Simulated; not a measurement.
# Hf2OsBr6, PBE: a self-consistent calculation at fixed positions

Program: an electronic-structure code (development build), plane waves with its own PAW datasets. The cell is a known structure type with other elements put in, at an estimated volume. It was generated, and needn't be a real material.

## Input

Lengths are in Å, energies in eV and positions fractional. Keys for the starting density, mixing and convergence are left out.

```yaml
crystal:
  lattice:
    - [0.0, 4.98859, 4.98859]
    - [4.98859, 0.0, 4.98859]
    - [4.98859, 4.98859, 0.0]
  atoms:
    - { symbol: Hf, position: [0.25, 0.25, 0.25] }
    - { symbol: Hf, position: [0.75, 0.75, 0.75] }
    - { symbol: Os, position: [0.0, 0.0, 0.0] }
    - { symbol: Br, position: [0.756, 0.244, 0.244] }
    - { symbol: Br, position: [0.244, 0.756, 0.244] }
    - { symbol: Br, position: [0.244, 0.756, 0.756] }
    - { symbol: Br, position: [0.756, 0.244, 0.756] }
    - { symbol: Br, position: [0.244, 0.244, 0.756] }
    - { symbol: Br, position: [0.756, 0.756, 0.244] }
kpoints:
  mp_grid: { grid: [3, 3, 3], shift: [0.0, 0.0, 0.0] }
magnetization:
  spin_polarized: false
scf:
  occupations: { method: methfessel_paxton, width: 0.1527 }
  lower_state_search: "off"
hamiltonian:
  pseudopotentials: { kind: paw }
  xc: pbe
basis:
  ecutwfc: 420
```

## Result

- Free energy: -59523.0025 eV per cell, -6613.6669 eV per atom (its zero depends on the PAW datasets)
- Energy extrapolated to zero smearing: -59522.9965 eV per cell
- Valence electrons: 110
- k-points at the start of the run: 4
- Spin: not polarised

Electrons near each atom are the smooth valence density's integral over a sphere (radii in Å: Hf 1.40, Os 1.40, Br 1.40). The spheres may overlap, only waves up to 11 Å⁻¹ are summed, and the values aren't ionic charges.

| Atom | Electrons |
|---|---|
| Hf 1 | 23.42 |
| Hf 2 | 23.42 |
| Os 3 | 15.15 |
| Br 4 | 6.11 |
| Br 5 | 6.11 |
| Br 6 | 6.11 |
| Br 7 | 6.11 |
| Br 8 | 6.11 |
| Br 9 | 6.11 |

Long-wave Fourier components of the smooth valence density, as its integral over the cell times exp(-iG·r), in electrons:

| h k l | d, Å | Re | Im |
|---|---|---|---|
| 0 0 1 | 5.760 | 14.8 | 0.00 |
| 0 1 0 | 5.760 | 14.8 | 0.00 |
| 1 0 0 | 5.760 | 14.8 | 0.00 |
| 1 1 1 | 5.760 | 14.8 | 0.00 |
| 0 1 1 | 4.989 | -20.5 | 0.00 |
| 1 0 1 | 4.989 | -20.5 | 0.00 |
| 1 1 0 | 4.989 | -20.5 | 0.00 |
| 0 1 -1 | 3.527 | 40.9 | 0.00 |
| 1 0 -1 | 3.527 | 40.9 | 0.00 |
| 1 1 2 | 3.527 | 40.9 | 0.00 |
| 1 -1 0 | 3.527 | 40.9 | 0.00 |
| 1 2 1 | 3.527 | 40.9 | 0.00 |
| 2 1 1 | 3.527 | 40.9 | 0.00 |
| 0 1 2 | 3.008 | 8.96 | 0.00 |

This state isn't known to be the ground state.
